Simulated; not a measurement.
# O7Cu3YBa2, RPBE +U: a self-consistent calculation at fixed positions

Program: an electronic-structure code (development build), plane waves with its own PAW datasets. The cell matches entry 1538678 of the Crystallography Open Database, at 0.987 times its volume per atom.

## Input

Lengths are in Å, energies in eV and positions fractional. Keys for the starting density, mixing and convergence are left out.

```yaml
crystal:
  lattice:
    - [3.80290036, 0.0, 0.0]
    - [0.0, 3.86263177, 0.0]
    - [0.0, 0.0, 11.60979684]
  atoms:
    - { symbol: O, position: [0.0, 0.5, 0.372], spin: 0.0 }
    - { symbol: O, position: [0.0, 0.5, 0.628], spin: 0.0 }
    - { symbol: Cu, position: [0.0, 0.0, 0.0], spin: 1.0 }
    - { symbol: "Y", position: [0.5, 0.5, 0.5], spin: 0.0 }
    - { symbol: Cu, position: [0.0, 0.0, 0.354], spin: -1.0 }
    - { symbol: Cu, position: [0.0, 0.0, 0.646], spin: 1.0 }
    - { symbol: O, position: [0.5, 0.0, 0.389], spin: 0.0 }
    - { symbol: O, position: [0.5, 0.0, 0.611], spin: 0.0 }
    - { symbol: O, position: [0.0, 0.5, 0.0], spin: 0.0 }
    - { symbol: O, position: [0.0, 0.0, 0.157], spin: 0.0 }
    - { symbol: O, position: [0.0, 0.0, 0.843], spin: 0.0 }
    - { symbol: Ba, position: [0.5, 0.5, 0.183], spin: 0.0 }
    - { symbol: Ba, position: [0.5, 0.5, 0.817], spin: 0.0 }
kpoints:
  mp_grid: { grid: [5, 5, 2], shift: [0.0, 0.0, 0.5] }
magnetization:
  spin_polarized: true
scf:
  occupations: { method: fermi_dirac }
hamiltonian:
  pseudopotentials: { kind: paw }
  xc: rpbe
  hubbard:
    projectors: all-electron-ortho-atomic
    sites:
      - { species: Cu, l: d, u_eff: 6.63 }
      - { species: O, l: p, u_eff: 6.54 }
basis:
  ecutwfc: 420
```

## Result

- Free energy: -39635.4514 eV per cell, -3048.8809 eV per atom (its zero depends on the PAW datasets)
- Energy extrapolated to zero smearing: -39635.4342 eV per cell
- Valence electrons: 130
- k-points at the start of the run: 9
- Spin: collinear
- Total spin moment of the cell: about 0.2 μB

Electrons near each atom are the smooth valence density's integral over a sphere (radii in Å: O 0.95, Cu 1.40, Y 1.40, Ba 1.40). The spheres may overlap, only waves up to 11 Å⁻¹ are summed, and the values aren't ionic charges. The spin moments are the program's own, from other spheres that don't overlap.

| Atom | Electrons | Spin moment, μB |
|---|---|---|
| O 1 | 5.82 | -0.07 |
| O 2 | 5.82 | 0.06 |
| Cu 3 | 19.49 | 0.40 |
| Y 4 | 8.91 | 0.00 |
| Cu 5 | 19.06 | -0.73 |
| Cu 6 | 19.06 | 0.72 |
| O 7 | 5.83 | -0.07 |
| O 8 | 5.83 | 0.07 |
| O 9 | 5.68 | -0.13 |
| O 10 | 5.75 | -0.04 |
| O 11 | 5.75 | -0.02 |
| Ba 12 | 7.37 | 0.00 |
| Ba 13 | 7.38 | 0.00 |

Long-wave Fourier components of the smooth valence density, as its integral over the cell times exp(-iG·r), in electrons:

| h k l | d, Å | Re | Im |
|---|---|---|---|
| 0 0 1 | 11.610 | -11.7 | 0.00 |
| 0 0 2 | 5.805 | 9.91 | 0.00 |
| 0 0 3 | 3.870 | 36.4 | 0.00 |
| 0 1 0 | 3.863 | 35.7 | 0.00 |
| 1 0 0 | 3.803 | 46.2 | 0.00 |
| 0 1 1 | 3.665 | -1.08 | 0.00 |
| 0 1 -1 | 3.665 | -1.08 | 0.00 |
| 1 0 1 | 3.614 | 10.7 | 0.00 |
| 1 0 -1 | 3.614 | 10.7 | 0.00 |
| 0 1 2 | 3.216 | 0.10 | 0.00 |
| 0 1 -2 | 3.216 | 0.10 | 0.00 |
| 1 0 2 | 3.181 | 5.52 | 0.00 |
| 1 0 -2 | 3.181 | 5.52 | 0.00 |
| 0 0 4 | 2.902 | -25.4 | 0.00 |

This state isn't known to be the ground state.
